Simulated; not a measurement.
# Au2LiAlF6, r2SCAN: a self-consistent calculation at fixed positions

Program: an electronic-structure code (development build), plane waves with its own PAW datasets. The cell is a known structure type with other elements put in, then strained and with its atoms displaced. It was generated, and needn't be a real material.

## Input

Lengths are in Å, energies in eV and positions fractional. Keys for the starting density, mixing and convergence are left out.

```yaml
crystal:
  lattice:
    - [-0.060376, 3.625863, 3.670184]
    - [3.597388, -0.038223, 3.648031]
    - [3.589049, 3.595371, -0.029884]
  atoms:
    - { symbol: Au, position: [0.238676, 0.243091, 0.282326] }
    - { symbol: Au, position: [0.758114, 0.733499, 0.730283] }
    - { symbol: Li, position: [0.532308, 0.48156, 0.4965] }
    - { symbol: Al, position: [0.019128, 0.987983, 0.004579] }
    - { symbol: F, position: [0.784697, 0.221072, 0.233693] }
    - { symbol: F, position: [0.213789, 0.819959, 0.198928] }
    - { symbol: F, position: [0.252414, 0.731389, 0.776064] }
    - { symbol: F, position: [0.768245, 0.25459, 0.765674] }
    - { symbol: F, position: [0.217803, 0.254908, 0.747761] }
    - { symbol: F, position: [0.792211, 0.721478, 0.24874] }
kpoints:
  mp_grid: { grid: [4, 4, 4], shift: [0.5, 0.0, 0.5] }
magnetization:
  spin_polarized: false
scf:
  occupations: { method: fermi_dirac }
  lower_state_search: "off"
hamiltonian:
  pseudopotentials: { kind: paw }
  xc: r2scan
basis:
  ecutwfc: 500
```

## Result

- Free energy: -31932.5970 eV per cell, -3193.2597 eV per atom (its zero depends on the PAW datasets)
- Energy extrapolated to zero smearing: -31932.5952 eV per cell
- Valence electrons: 86
- k-points at the start of the run: 32
- Spin: not polarised

Electrons near each atom are the smooth valence density's integral over a sphere (radii in Å: Au 1.40, Li 1.40, Al 1.40, F 0.96). The spheres may overlap, only waves up to 11 Å⁻¹ are summed, and the values aren't ionic charges.

| Atom | Electrons |
|---|---|
| Au 1 | 17.68 |
| Au 2 | 17.67 |
| Li 3 | 4.26 |
| Al 4 | 8.01 |
| F 5 | 6.87 |
| F 6 | 6.98 |
| F 7 | 6.83 |
| F 8 | 6.84 |
| F 9 | 6.85 |
| F 10 | 6.82 |

Long-wave Fourier components of the smooth valence density, as its integral over the cell times exp(-iG·r), in electrons:

| h k l | d, Å | Re | Im |
|---|---|---|---|
| 1 0 0 | 4.249 | 7.04 | 0.19 |
| 0 1 0 | 4.215 | -0.32 | -0.85 |
| 0 0 1 | 4.201 | -1.62 | 0.32 |
| 1 1 1 | 4.156 | 7.36 | 0.15 |
| 1 1 0 | 3.674 | -12.4 | -4.73 |
| 1 0 1 | 3.629 | -11.7 | -3.57 |
| 0 1 1 | 3.623 | -11.8 | -2.43 |
| 1 0 -1 | 2.598 | 12.5 | 1.30 |
| 1 -1 0 | 2.589 | 13.1 | -3.00 |
| 0 1 -1 | 2.585 | 13.3 | 6.80 |
| 2 1 1 | 2.579 | 13.4 | -0.77 |
| 1 2 1 | 2.561 | 11.7 | -3.33 |
| 1 1 2 | 2.540 | 12.0 | 0.37 |
| 2 1 0 | 2.221 | -3.45 | -0.06 |

This state isn't known to be the ground state.
